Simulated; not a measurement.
# CrK3O8, PBE: a self-consistent calculation at fixed positions

Program: an electronic-structure code (development build), plane waves with its own PAW datasets. The cell is a slab in vacuum. It was generated, and needn't be a real material.

## Input

Lengths are in Å, energies in eV and positions fractional. Keys for the starting density, mixing and convergence are left out.

```yaml
crystal:
  lattice:
    - [6.126926, 0.0, 0.0]
    - [2.880229, 5.684661, 0.0]
    - [0.0, 0.0, 14.106114]
  atoms:
    - { symbol: Cr, position: [0.243678, 0.289478, 0.217635] }
    - { symbol: K, position: [0.550275, 0.562037, 0.03966] }
    - { symbol: K, position: [0.928318, 0.896504, 0.119364] }
    - { symbol: K, position: [0.667742, 0.625212, 0.291585] }
    - { symbol: O, position: [0.577029, 0.282236, 0.190166] }
    - { symbol: O, position: [0.095506, 0.373163, 0.311416] }
    - { symbol: O, position: [0.144439, 0.447582, 0.089771] }
    - { symbol: O, position: [0.246307, 0.965694, 0.232327] }
    - { symbol: O, position: [0.615288, 0.158677, 0.285695] }
    - { symbol: O, position: [0.166213, 0.534762, 0.277108] }
    - { symbol: O, position: [0.95813, 0.410495, 0.131379] }
    - { symbol: O, position: [0.377408, 0.962053, 0.143811] }
kpoints:
  mp_grid: { grid: [4, 3, 1], shift: [0.0, 0.5, 0.0] }
magnetization:
  spin_polarized: true
scf:
  occupations: { method: fermi_dirac }
hamiltonian:
  pseudopotentials: { kind: paw }
  xc: pbe
basis:
  ecutwfc: 420
```

## Result

- Free energy: -12520.1418 eV per cell, -1043.3452 eV per atom (its zero depends on the PAW datasets)
- Energy extrapolated to zero smearing: -12520.1398 eV per cell
- Valence electrons: 89
- k-points at the start of the run: 7
- Spin: collinear
- Total spin moment of the cell: about 1.0 μB

Electrons near each atom are the smooth valence density's integral over a sphere (radii in Å: Cr 1.40, K 1.40, O 0.95). The spheres may overlap, only waves up to 11 Å⁻¹ are summed, and the values aren't ionic charges. The spin moments are the program's own, from other spheres that don't overlap.

| Atom | Electrons | Spin moment, μB |
|---|---|---|
| Cr 1 | 16.02 | 0.80 |
| K 2 | 7.83 | 0.00 |
| K 3 | 7.86 | 0.00 |
| K 4 | 7.88 | 0.00 |
| O 5 | 5.59 | -0.04 |
| O 6 | 6.06 | -0.01 |
| O 7 | 5.75 | -0.02 |
| O 8 | 5.60 | -0.03 |
| O 9 | 5.50 | -0.04 |
| O 10 | 5.93 | 0.04 |
| O 11 | 5.76 | -0.01 |
| O 12 | 5.61 | -0.03 |

Long-wave Fourier components of the smooth valence density, as its integral over the cell times exp(-iG·r), in electrons:

| h k l | d, Å | Re | Im |
|---|---|---|---|
| 0 0 1 | 14.106 | 26.1 | -70.8 |
| 0 0 2 | 7.053 | -34.9 | -26.2 |
| 0 1 0 | 5.685 | -15.4 | -14.7 |
| 1 0 0 | 5.465 | -0.26 | -14.3 |
| 1 1 0 | 5.320 | -17.5 | 0.19 |
| 0 1 1 | 5.273 | -19.5 | 8.81 |
| 0 1 -1 | 5.273 | 11.7 | -9.04 |
| 1 0 1 | 5.096 | -13.9 | -4.01 |
| 1 0 -1 | 5.096 | 14.2 | -2.50 |
| 1 1 1 | 4.978 | 2.85 | 16.6 |
| 1 1 -1 | 4.978 | -1.23 | -19.4 |
| 0 0 3 | 4.702 | -6.54 | 11.5 |
| 0 1 2 | 4.426 | -4.46 | 12.6 |
| 0 1 -2 | 4.426 | 2.75 | 18.6 |

This state isn't known to be the ground state.
